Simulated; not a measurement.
# La2Fe2As2O2, PBE: a self-consistent calculation at fixed positions

Program: an electronic-structure code (development build), plane waves with its own PAW datasets. The cell is strained, with displaced atoms. It was generated, and needn't be a real material.

## Input

Lengths are in Å, energies in eV and positions fractional. Keys for the starting density, mixing and convergence are left out.

```yaml
crystal:
  lattice:
    - [4.201649, 0.071415, 0.062056]
    - [0.071415, 4.117917, -0.025581]
    - [0.13442, -0.05541, 8.579187]
  atoms:
    - { symbol: La, position: [0.265425, 0.296404, 0.155211] }
    - { symbol: La, position: [0.758921, 0.770673, 0.862371] }
    - { symbol: Fe, position: [0.762616, 0.250646, 0.491229] }
    - { symbol: Fe, position: [0.325443, 0.823052, 0.517376] }
    - { symbol: As, position: [0.208476, 0.226522, 0.656668] }
    - { symbol: As, position: [0.711142, 0.748371, 0.329134] }
    - { symbol: O, position: [0.736126, 0.27633, 0.004106] }
    - { symbol: O, position: [0.238466, 0.782421, 0.976177] }
kpoints:
  mp_grid: { grid: [4, 5, 2], shift: [0.5, 0.0, 0.0] }
magnetization:
  spin_polarized: false
scf:
  occupations: { method: fermi_dirac }
  lower_state_search: "off"
hamiltonian:
  pseudopotentials: { kind: paw }
  xc: pbe
basis:
  ecutwfc: 420
```

## Result

- Free energy: -32315.3902 eV per cell, -4039.4238 eV per atom (its zero depends on the PAW datasets)
- Energy extrapolated to zero smearing: -32315.2981 eV per cell
- Valence electrons: 96
- k-points at the start of the run: 20
- Spin: not polarised

Electrons near each atom are the smooth valence density's integral over a sphere (radii in Å: La 1.40, Fe 1.40, As 1.40, O 0.95). The spheres may overlap, only waves up to 11 Å⁻¹ are summed, and the values aren't ionic charges.

| Atom | Electrons |
|---|---|
| La 1 | 8.19 |
| La 2 | 8.32 |
| Fe 3 | 15.59 |
| Fe 4 | 15.94 |
| As 5 | 14.41 |
| As 6 | 14.24 |
| O 7 | 5.67 |
| O 8 | 5.67 |

Long-wave Fourier components of the smooth valence density, as its integral over the cell times exp(-iG·r), in electrons:

| h k l | d, Å | Re | Im |
|---|---|---|---|
| 0 0 1 | 8.576 | -21.9 | 0.27 |
| 0 0 2 | 4.288 | 22.2 | -0.70 |
| 1 0 0 | 4.198 | -5.18 | 1.53 |
| 0 1 0 | 4.116 | 6.71 | -1.01 |
| 1 0 1 | 3.817 | 17.4 | 4.96 |
| 0 1 -1 | 3.730 | -14.8 | -1.46 |
| 1 0 -1 | 3.726 | -8.73 | -4.95 |
| 0 1 1 | 3.691 | 1.35 | 6.80 |
| 1 0 2 | 3.047 | -31.0 | -1.60 |
| 1 1 0 | 2.991 | 0.58 | -15.4 |
| 0 1 -2 | 2.989 | 28.0 | -1.78 |
| 1 0 -2 | 2.955 | 22.5 | 3.31 |
| 0 1 2 | 2.950 | -17.9 | -3.14 |
| 1 -1 0 | 2.889 | -4.15 | 3.09 |

This state isn't known to be the ground state.
